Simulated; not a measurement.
# AgS2Mo, a composed functional: a self-consistent calculation at fixed positions

Program: an electronic-structure code (development build), plane waves with its own PAW datasets. The cell is a known structure type with other elements put in, at an estimated volume. It was generated, and needn't be a real material.

## Input

Lengths are in Å, energies in eV and positions fractional. Keys for the starting density, mixing and convergence are left out.

```yaml
crystal:
  lattice:
    - [1.781954, 3.086434, 0.0]
    - [-1.781954, 3.086434, 0.0]
    - [0.0, -2.057623, 6.990861]
  atoms:
    - { symbol: Ag, position: [0.0, 0.0, 0.0] }
    - { symbol: S, position: [0.142, 0.142, 0.426] }
    - { symbol: S, position: [0.26, 0.26, 0.78] }
    - { symbol: Mo, position: [0.858, 0.858, 0.574], spin: 2.0 }
kpoints:
  mp_grid: { grid: [4, 4, 2], shift: [0, 0, 0] }
magnetization:
  spin_polarized: true
scf:
  occupations: { method: fermi_dirac }
hamiltonian:
  pseudopotentials: { kind: paw }
  xc:
    exchange: pbe
    correlation: pbe
    exx: { coeff: 0.497, omega: 0.204 }
basis:
  ecutwfc: 420
```

## Result

The hybrid ran on the mesh above. Its free energy and density were then corrected to a 6×6×3 mesh, by adding the change that a PBE run showed between the two meshes.

- Free energy: -14363.3894 eV per cell, -3590.8473 eV per atom (its zero depends on the PAW datasets)
- Valence electrons: 45
- Spin: collinear, with every site's spin moment under 0.01 μB

Electrons near each atom are the smooth valence density's integral over a sphere (radii in Å: Ag 1.40, S 1.32, Mo 1.40). The spheres may overlap, only waves up to 11 Å⁻¹ are summed, and the values aren't ionic charges.

| Atom | Electrons |
|---|---|
| Ag 1 | 18.03 |
| S 2 | 5.80 |
| S 3 | 5.61 |
| Mo 4 | 12.95 |

Long-wave Fourier components of the smooth valence density, as its integral over the cell times exp(-iG·r), in electrons:

| h k l | d, Å | Re | Im |
|---|---|---|---|
| 0 0 1 | 6.991 | 2.78 | 8.24 |
| 0 0 2 | 3.495 | 18.1 | -3.16 |
| 1 0 0 | 3.054 | 19.3 | 1.33 |
| 0 1 0 | 3.054 | 19.3 | 1.31 |
| 1 1 -1 | 3.054 | 19.3 | -1.33 |
| 1 0 -1 | 2.961 | 7.88 | -5.27 |
| 0 1 -1 | 2.961 | 7.87 | -5.24 |
| 1 1 0 | 2.961 | 7.88 | 5.27 |
| 1 0 1 | 2.660 | 5.57 | -2.44 |
| 0 1 1 | 2.660 | 5.59 | -2.43 |
| 1 1 -2 | 2.660 | 5.58 | 2.44 |
| 1 0 -2 | 2.486 | 8.40 | 5.82 |
| 0 1 -2 | 2.486 | 8.41 | 5.80 |
| 1 1 1 | 2.486 | 8.40 | -5.83 |

This state isn't known to be the ground state.
